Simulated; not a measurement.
# Zn6Ir2N8, RPBE: a self-consistent calculation at fixed positions

Program: an electronic-structure code (development build), plane waves with its own PAW datasets. The cell is a known structure type with other elements put in, at an estimated volume. It was generated, and needn't be a real material.

## Input

Lengths are in Å, energies in eV and positions fractional. Keys for the starting density, mixing and convergence are left out.

```yaml
crystal:
  lattice:
    - [6.600851, 0.0, 0.0]
    - [0.0, 5.717915, 0.0]
    - [0.0, 0.0, 5.353553]
  atoms:
    - { symbol: Zn, position: [0.2512, 0.8455, 0.6592] }
    - { symbol: Zn, position: [0.2488, 0.1545, 0.1592] }
    - { symbol: Zn, position: [0.7488, 0.8455, 0.6592] }
    - { symbol: Zn, position: [0.7512, 0.1545, 0.1592] }
    - { symbol: Zn, position: [0.0, 0.3205, 0.6775] }
    - { symbol: Zn, position: [0.5, 0.6795, 0.1775] }
    - { symbol: Ir, position: [0.0, 0.674, 0.16] }
    - { symbol: Ir, position: [0.5, 0.326, 0.66] }
    - { symbol: "N", position: [0.752, 0.842, 0.025] }
    - { symbol: "N", position: [0.748, 0.158, 0.525] }
    - { symbol: "N", position: [0.248, 0.842, 0.025] }
    - { symbol: "N", position: [0.252, 0.158, 0.525] }
    - { symbol: "N", position: [0.0, 0.295, 0.104] }
    - { symbol: "N", position: [0.5, 0.705, 0.604] }
    - { symbol: "N", position: [0.0, 0.68, 0.59] }
    - { symbol: "N", position: [0.5, 0.32, 0.09] }
kpoints:
  mp_grid: { grid: [3, 3, 4], shift: [0.0, 0.0, 0.0] }
magnetization:
  spin_polarized: false
scf:
  occupations: { method: fermi_dirac }
  lower_state_search: "off"
hamiltonian:
  pseudopotentials: { kind: paw }
  xc: rpbe
basis:
  ecutwfc: 420
```

## Result

- Free energy: -46917.1273 eV per cell, -2932.3205 eV per atom (its zero depends on the PAW datasets)
- Energy extrapolated to zero smearing: -46917.0041 eV per cell
- Valence electrons: 146
- k-points at the start of the run: 12
- Spin: not polarised

Electrons near each atom are the smooth valence density's integral over a sphere (radii in Å: Zn 1.40, Ir 1.40, N 1.02). The spheres may overlap, only waves up to 11 Å⁻¹ are summed, and the values aren't ionic charges.

| Atom | Electrons |
|---|---|
| Zn 1 | 12.31 |
| Zn 2 | 12.31 |
| Zn 3 | 12.31 |
| Zn 4 | 12.31 |
| Zn 5 | 11.38 |
| Zn 6 | 11.38 |
| Ir 7 | 15.77 |
| Ir 8 | 15.77 |
| N 9 | 4.85 |
| N 10 | 4.85 |
| N 11 | 4.85 |
| N 12 | 4.85 |
| N 13 | 4.83 |
| N 14 | 4.83 |
| N 15 | 4.73 |
| N 16 | 4.73 |

Long-wave Fourier components of the smooth valence density, as its integral over the cell times exp(-iG·r), in electrons:

| h k l | d, Å | Re | Im |
|---|---|---|---|
| 0 1 0 | 5.718 | 5.20 | 0.00 |
| 1 1 0 | 4.322 | 0.00 | 4.35 |
| 1 -1 0 | 4.322 | 0.00 | -4.35 |
| 1 0 1 | 4.158 | 4.74 | -4.52 |
| 1 0 -1 | 4.158 | 4.74 | 4.52 |
| 0 1 1 | 3.908 | 0.54 | 3.02 |
| 0 1 -1 | 3.908 | -0.54 | 3.02 |
| 1 1 1 | 3.363 | -0.78 | 0.96 |
| 1 1 -1 | 3.363 | -0.78 | -0.96 |
| 1 -1 1 | 3.363 | -0.78 | 0.96 |
| 1 -1 -1 | 3.363 | -0.78 | -0.96 |
| 2 0 0 | 3.300 | 3.77 | 0.00 |
| 0 2 0 | 2.859 | -48.1 | 0.00 |
| 2 1 0 | 2.858 | -45.9 | 0.00 |

This state isn't known to be the ground state.
